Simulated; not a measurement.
# OsScBa2O6, r2SCAN: a self-consistent calculation at fixed positions

Program: an electronic-structure code (development build), plane waves with its own PAW datasets. The cell is a known structure type with other elements put in, at an estimated volume. It was generated, and needn't be a real material.

## Input

Lengths are in Å, energies in eV and positions fractional. Keys for the starting density, mixing and convergence are left out.

```yaml
crystal:
  lattice:
    - [0.0, 4.08100427, 4.08100427]
    - [4.08100427, 0.0, 4.08100427]
    - [4.08100427, 4.08100427, 0.0]
  atoms:
    - { symbol: Os, position: [0.0, 0.0, 0.0], spin: 3.0 }
    - { symbol: Sc, position: [0.5, 0.5, 0.5] }
    - { symbol: Ba, position: [0.25, 0.25, 0.25] }
    - { symbol: Ba, position: [0.75, 0.75, 0.75] }
    - { symbol: O, position: [0.759739988, 0.240260012, 0.240260012] }
    - { symbol: O, position: [0.240260012, 0.759739988, 0.759739988] }
    - { symbol: O, position: [0.240260012, 0.759739988, 0.240260012] }
    - { symbol: O, position: [0.759739988, 0.240260012, 0.759739988] }
    - { symbol: O, position: [0.240260012, 0.240260012, 0.759739988] }
    - { symbol: O, position: [0.759739988, 0.759739988, 0.240260012] }
kpoints:
  mp_grid: { grid: [4, 4, 4], shift: [0.0, 0.0, 0.0] }
magnetization:
  spin_polarized: true
scf:
  occupations: { method: fermi_dirac, width: 0.0237 }
hamiltonian:
  pseudopotentials: { kind: paw }
  xc: r2scan
basis:
  ecutwfc: 500
```

## Result

- Free energy: -28890.8654 eV per cell, -2889.0865 eV per atom (its zero depends on the PAW datasets)
- Energy extrapolated to zero smearing: -28890.8654 eV per cell
- Valence electrons: 83
- k-points at the start of the run: 8
- Spin: collinear
- Total spin moment of the cell: about 3.0 μB

Electrons near each atom are the smooth valence density's integral over a sphere (radii in Å: Os 1.40, Sc 1.40, Ba 1.40, O 0.95). The spheres may overlap, only waves up to 11 Å⁻¹ are summed, and the values aren't ionic charges. The spin moments are the program's own, from other spheres that don't overlap.

| Atom | Electrons | Spin moment, μB |
|---|---|---|
| Os 1 | 15.50 | 1.34 |
| Sc 2 | 9.94 | 0.02 |
| Ba 3 | 7.40 | 0.01 |
| Ba 4 | 7.40 | 0.01 |
| O 5 | 5.76 | 0.12 |
| O 6 | 5.76 | 0.12 |
| O 7 | 5.76 | 0.12 |
| O 8 | 5.76 | 0.12 |
| O 9 | 5.76 | 0.12 |
| O 10 | 5.76 | 0.12 |

Long-wave Fourier components of the smooth valence density, as its integral over the cell times exp(-iG·r), in electrons:

| h k l | d, Å | Re | Im |
|---|---|---|---|
| 0 0 1 | 4.712 | 5.83 | 0.00 |
| 0 1 0 | 4.712 | 5.83 | 0.00 |
| 1 0 0 | 4.712 | 5.83 | 0.00 |
| 1 1 1 | 4.712 | 5.83 | 0.00 |
| 0 1 1 | 4.081 | 18.8 | 0.00 |
| 1 0 1 | 4.081 | 18.8 | 0.00 |
| 1 1 0 | 4.081 | 18.8 | 0.00 |
| 0 1 -1 | 2.886 | 12.1 | 0.00 |
| 1 0 -1 | 2.886 | 12.1 | 0.00 |
| 1 1 2 | 2.886 | 12.1 | 0.00 |
| 1 2 1 | 2.886 | 12.1 | 0.00 |
| 1 -1 0 | 2.886 | 12.1 | 0.00 |
| 2 1 1 | 2.886 | 12.1 | 0.00 |
| 0 1 2 | 2.461 | 1.40 | 0.00 |

This state isn't known to be the ground state.
